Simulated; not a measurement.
# FeBrF3, BLYP +U with spin-orbit coupling: a self-consistent calculation at fixed positions

Program: an electronic-structure code (development build), plane waves with its own PAW datasets. The cell is a known structure type with other elements put in, then strained and with its atoms displaced. It was generated, and needn't be a real material.

## Input

Lengths are in Å, energies in eV and positions fractional. Keys for the starting density, mixing and convergence are left out.

```yaml
crystal:
  lattice:
    - [3.995711, 0.000208, -0.00282]
    - [0.000208, 3.966135, 0.000747]
    - [-0.00282, 0.000747, 3.968701]
  atoms:
    - { symbol: Fe, position: [0.006961, 0.990542, 0.019561] }
    - { symbol: Br, position: [0.504852, 0.497619, 0.493301] }
    - { symbol: F, position: [0.49749, 0.992087, 0.010775] }
    - { symbol: F, position: [0.020525, 0.51878, 0.978666] }
    - { symbol: F, position: [0.98931, 0.99729, 0.49445] }
kpoints:
  mp_grid: { grid: [5, 5, 5], shift: [0.5, 0.0, 0.0] }
magnetization:
  noncollinear: true
  spin_orbit: true
scf:
  occupations: { method: fermi_dirac }
hamiltonian:
  pseudopotentials: { kind: paw_fr }
  xc: blyp
  hubbard:
    projectors: all-electron-ortho-atomic
    sites: [{ species: Fe, l: d, u_eff: 6.1 }]
basis:
  ecutwfc: 420
```

## Result

- Free energy: -9709.9740 eV per cell, -1941.9948 eV per atom (its zero depends on the PAW datasets)
- Energy extrapolated to zero smearing: -9709.8819 eV per cell
- Valence electrons: 44
- k-points at the start of the run: 63
- Spin: spinor wavefunctions, with every site's spin moment under 0.01 μB

Electrons near each atom are the smooth valence density's integral over a sphere (radii in Å: Fe 1.40, Br 1.40, F 0.96). The spheres may overlap, only waves up to 11 Å⁻¹ are summed, and the values aren't ionic charges.

| Atom | Electrons |
|---|---|
| Fe 1 | 15.97 |
| Br 2 | 5.66 |
| F 3 | 6.69 |
| F 4 | 6.70 |
| F 5 | 6.70 |

Eigenvalues of the Hubbard occupation matrices (spin and orbital together):

- Fe 1 3d: 0.10 0.10 0.11 0.11 0.98 0.98 0.98 0.98 0.99 0.99

Long-wave Fourier components of the smooth valence density, as its integral over the cell times exp(-iG·r), in electrons:

| h k l | d, Å | Re | Im |
|---|---|---|---|
| 1 0 0 | 3.996 | 14.7 | -0.91 |
| 0 0 1 | 3.969 | 14.6 | -1.55 |
| 0 1 0 | 3.966 | 14.8 | 1.83 |
| 1 0 -1 | 2.818 | 7.87 | -1.28 |
| 1 1 0 | 2.815 | 8.21 | 1.53 |
| 1 -1 0 | 2.815 | 7.99 | -0.76 |
| 1 0 1 | 2.814 | 7.93 | -2.04 |
| 0 1 1 | 2.806 | 8.01 | -1.00 |
| 0 1 -1 | 2.805 | 7.96 | 3.96 |
| 1 -1 -1 | 2.297 | -5.46 | 0.74 |
| 1 1 -1 | 2.297 | -5.25 | 2.29 |
| 1 1 1 | 2.295 | -5.50 | -1.08 |
| 1 -1 1 | 2.295 | -5.69 | -2.66 |
| 2 0 0 | 1.998 | 20.9 | -1.14 |

A later search on this cell and these settings reached a lower state, so the state above isn't the ground state.
